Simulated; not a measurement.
# KCdCl3, a composed functional with spin-orbit coupling: a self-consistent calculation at fixed positions

Program: an electronic-structure code (development build), plane waves with its own PAW datasets. The cell is a known structure type with other elements put in, then strained and with its atoms displaced. It was generated, and needn't be a real material.

## Input

Lengths are in Å, energies in eV and positions fractional. Keys for the starting density, mixing and convergence are left out.

```yaml
crystal:
  lattice:
    - [5.033398, 0.058092, 0.002611]
    - [0.058092, 4.870542, 0.019681]
    - [0.002611, 0.019681, 5.074686]
  atoms:
    - { symbol: K, position: [0.985463, 0.044661, 0.995218] }
    - { symbol: Cd, position: [0.433985, 0.525198, 0.481797] }
    - { symbol: Cl, position: [0.992113, 0.529563, 0.505991] }
    - { symbol: Cl, position: [0.53223, 0.005621, 0.466094] }
    - { symbol: Cl, position: [0.506622, 0.492068, 0.005881] }
kpoints:
  mp_grid: { grid: [2, 2, 2], shift: [0, 0, 0] }
magnetization:
  noncollinear: true
  spin_orbit: true
scf:
  occupations: { method: fermi_dirac }
hamiltonian:
  pseudopotentials: { kind: paw_fr }
  xc: { exchange: pbesol, correlation: pbesol, exx: { coeff: 0.244 } }
basis:
  ecutwfc: 420
```

## Result

The hybrid ran on the mesh above. Its free energy and density were then corrected to a 4×4×4 mesh, by adding the change that a PBEsol run showed between the two meshes.

- Free energy: -12936.2369 eV per cell, -2587.2474 eV per atom (its zero depends on the PAW datasets)
- Valence electrons: 50
- k-points at the start of the run: 8
- Spin: spinor wavefunctions, with every site's spin moment under 0.01 μB

Electrons near each atom are the smooth valence density's integral over a sphere (radii in Å: K 1.40, Cd 1.40, Cl 1.28). The spheres may overlap, only waves up to 11 Å⁻¹ are summed, and the values aren't ionic charges.

| Atom | Electrons |
|---|---|
| K 1 | 7.79 |
| Cd 2 | 18.92 |
| Cl 3 | 6.35 |
| Cl 4 | 6.30 |
| Cl 5 | 6.28 |

Long-wave Fourier components of the smooth valence density, as its integral over the cell times exp(-iG·r), in electrons:

| h k l | d, Å | Re | Im |
|---|---|---|---|
| 0 0 1 | 5.075 | -15.3 | -2.91 |
| 1 0 0 | 5.032 | -14.0 | -4.56 |
| 0 1 0 | 4.869 | -15.3 | 1.28 |
| 1 0 1 | 3.575 | 14.1 | 8.58 |
| 1 0 -1 | 3.572 | 15.2 | 2.66 |
| 1 1 0 | 3.541 | 15.7 | 4.35 |
| 0 1 1 | 3.527 | 15.9 | -3.85 |
| 0 1 -1 | 3.500 | 15.3 | -5.66 |
| 1 -1 0 | 3.459 | 13.4 | 9.35 |
| 1 1 1 | 2.913 | 2.66 | -6.35 |
| 1 1 -1 | 2.895 | 1.48 | -4.57 |
| 1 -1 -1 | 2.865 | 2.41 | -4.69 |
| 1 -1 1 | 2.852 | 4.12 | -6.04 |
| 0 0 2 | 2.537 | 23.5 | 3.64 |

This state isn't known to be the ground state.
